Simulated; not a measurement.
# Pr5Ga4Mg2, r2SCAN: a self-consistent calculation at fixed positions

Program: an electronic-structure code (development build), plane waves with its own PAW datasets. The system is an isolated atom, molecule or cluster in a periodic box.

## Input

Lengths are in Å, energies in eV and positions fractional. Keys for the starting density, mixing and convergence are left out.

```yaml
crystal:
  lattice:
    - [12.837079, 0.0, 0.0]
    - [0.0, 13.793026, 0.0]
    - [0.0, 0.0, 13.004395]
  atoms:
    - { symbol: Pr, position: [0.505622001, 0.491986821, 0.508356889] }
    - { symbol: Pr, position: [0.608991532, 0.263653079, 0.410347591] }
    - { symbol: Ga, position: [0.716713282, 0.413383105, 0.539812229] }
    - { symbol: Pr, position: [0.570400456, 0.30103674, 0.682341697] }
    - { symbol: Pr, position: [0.416056666, 0.646696656, 0.720358091] }
    - { symbol: Pr, position: [0.394667742, 0.736346921, 0.452884349] }
    - { symbol: Ga, position: [0.283286718, 0.574441141, 0.551362358] }
    - { symbol: Mg, position: [0.612703093, 0.668185706, 0.360854915] }
    - { symbol: Mg, position: [0.345846282, 0.421252268, 0.681202335] }
    - { symbol: Ga, position: [0.504818597, 0.509118753, 0.279641909] }
    - { symbol: Ga, position: [0.404812625, 0.291221825, 0.524885257] }
kpoints:
  mp_grid: { grid: [1, 1, 1], shift: [0.0, 0.0, 0.0] }
magnetization:
  spin_polarized: false
scf:
  occupations: { method: gaussian, width: 0.1679 }
  lower_state_search: standard
hamiltonian:
  pseudopotentials: { kind: paw }
  xc: r2scan
basis:
  ecutwfc: 500
```

## Result

- Free energy: -53736.1927 eV per cell, -4885.1084 eV per atom (its zero depends on the PAW datasets)
- Energy extrapolated to zero smearing: -53735.6536 eV per cell
- Valence electrons: 137
- k-points at the start of the run: 1
- Spin: not polarised

Electrons near each atom are the smooth valence density's integral over a sphere (radii in Å: Pr 1.40, Ga 1.40, Mg 1.40). The spheres may overlap, only waves up to 11 Å⁻¹ are summed, and the values aren't ionic charges.

| Atom | Electrons |
|---|---|
| Pr 1 | 10.45 |
| Pr 2 | 10.39 |
| Ga 3 | 11.81 |
| Pr 4 | 10.41 |
| Pr 5 | 10.39 |
| Pr 6 | 10.39 |
| Ga 7 | 11.89 |
| Mg 8 | 8.77 |
| Mg 9 | 8.84 |
| Ga 10 | 11.66 |
| Ga 11 | 11.87 |

Long-wave Fourier components of the smooth valence density, as its integral over the cell times exp(-iG·r), in electrons:

| h k l | d, Å | Re | Im |
|---|---|---|---|
| 0 1 0 | 13.793 | -78.0 | -11.2 |
| 0 0 1 | 13.004 | -91.7 | 11.8 |
| 1 0 0 | 12.837 | -94.3 | -8.85 |
| 0 1 1 | 9.462 | 60.5 | 3.11 |
| 0 1 -1 | 9.462 | 38.5 | 20.0 |
| 1 1 0 | 9.397 | 70.2 | 15.4 |
| 1 -1 0 | 9.397 | 31.3 | -0.92 |
| 1 0 1 | 9.136 | 75.6 | 2.51 |
| 1 0 -1 | 9.136 | 41.6 | 7.81 |
| 1 1 1 | 7.617 | -63.1 | -5.78 |
| 1 1 -1 | 7.617 | -22.6 | -16.9 |
| 1 -1 1 | 7.617 | -16.9 | 0.28 |
| 1 -1 -1 | 7.617 | -10.0 | 12.4 |
| 0 2 0 | 6.896 | -6.81 | 2.52 |

This state isn't known to be the ground state.
